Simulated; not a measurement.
# TiCs2Cl6C, r2SCAN: a self-consistent calculation at fixed positions

Program: an electronic-structure code (development build), plane waves with its own PAW datasets. The cell is a crystal's, with a point defect. It was generated, and needn't be a real material.

## Input

Lengths are in Å, energies in eV and positions fractional. Keys for the starting density, mixing and convergence are left out.

```yaml
crystal:
  lattice:
    - [0.192974, 4.86878, 5.254475]
    - [5.194305, 0.139939, 5.307511]
    - [5.237324, 4.964835, 0.09692]
  atoms:
    - { symbol: Ti, position: [0.002803, 0.990364, 0.011487], spin: 1.0 }
    - { symbol: Cs, position: [0.259875, 0.226943, 0.241855] }
    - { symbol: Cs, position: [0.743423, 0.76475, 0.748234] }
    - { symbol: Cl, position: [0.759206, 0.226633, 0.242074] }
    - { symbol: Cl, position: [0.22275, 0.767587, 0.23806] }
    - { symbol: Cl, position: [0.214401, 0.773734, 0.780619] }
    - { symbol: Cl, position: [0.777616, 0.209167, 0.775093] }
    - { symbol: Cl, position: [0.236463, 0.23811, 0.762631] }
    - { symbol: Cl, position: [0.765935, 0.767791, 0.23201] }
    - { symbol: C, position: [0.522965, 0.518369, 0.495532] }
kpoints:
  mp_grid: { grid: [3, 3, 3], shift: [0.5, 0.0, 0.0] }
magnetization:
  spin_polarized: true
scf:
  occupations: { method: methfessel_paxton, width: 0.0155 }
hamiltonian:
  pseudopotentials: { kind: paw }
  xc: r2scan
total_charge: 2
basis:
  ecutwfc: 500
```

## Result

- Free energy: -20647.9811 eV per cell, -2064.7981 eV per atom (its zero depends on the PAW datasets)
- Energy extrapolated to zero smearing: -20647.9811 eV per cell
- Valence electrons: 74
- k-points at the start of the run: 14
- Spin: collinear, with every site's spin moment under 0.01 μB

Electrons near each atom are the smooth valence density's integral over a sphere (radii in Å: Ti 1.40, Cs 1.40, Cl 1.28, C 1.06). The spheres may overlap, only waves up to 11 Å⁻¹ are summed, and the values aren't ionic charges.

| Atom | Electrons |
|---|---|
| Ti 1 | 11.04 |
| Cs 2 | 6.65 |
| Cs 3 | 6.65 |
| Cl 4 | 6.12 |
| Cl 5 | 6.19 |
| Cl 6 | 6.14 |
| Cl 7 | 6.15 |
| Cl 8 | 6.10 |
| Cl 9 | 6.11 |
| C 10 | 2.60 |

Long-wave Fourier components of the smooth valence density, as its integral over the cell times exp(-iG·r), in electrons:

| h k l | d, Å | Re | Im |
|---|---|---|---|
| 1 1 1 | 6.006 | 9.68 | 0.31 |
| 0 0 1 | 5.863 | 11.0 | -0.88 |
| 0 1 0 | 5.780 | 13.3 | 1.03 |
| 1 0 0 | 5.708 | 10.9 | 0.34 |
| 1 1 0 | 5.231 | 11.5 | 1.45 |
| 0 1 1 | 5.113 | 12.0 | 0.07 |
| 1 0 1 | 4.843 | 11.9 | -0.76 |
| 1 2 1 | 3.710 | 10.1 | 1.13 |
| 1 0 -1 | 3.605 | 10.2 | -1.04 |
| 1 1 2 | 3.602 | 10.2 | 0.01 |
| 2 1 1 | 3.567 | 9.99 | -0.26 |
| 0 1 -1 | 3.540 | 10.1 | 0.67 |
| 1 -1 0 | 3.436 | 10.1 | -0.98 |
| 2 2 1 | 3.171 | 6.32 | 1.35 |

This state isn't known to be the ground state.
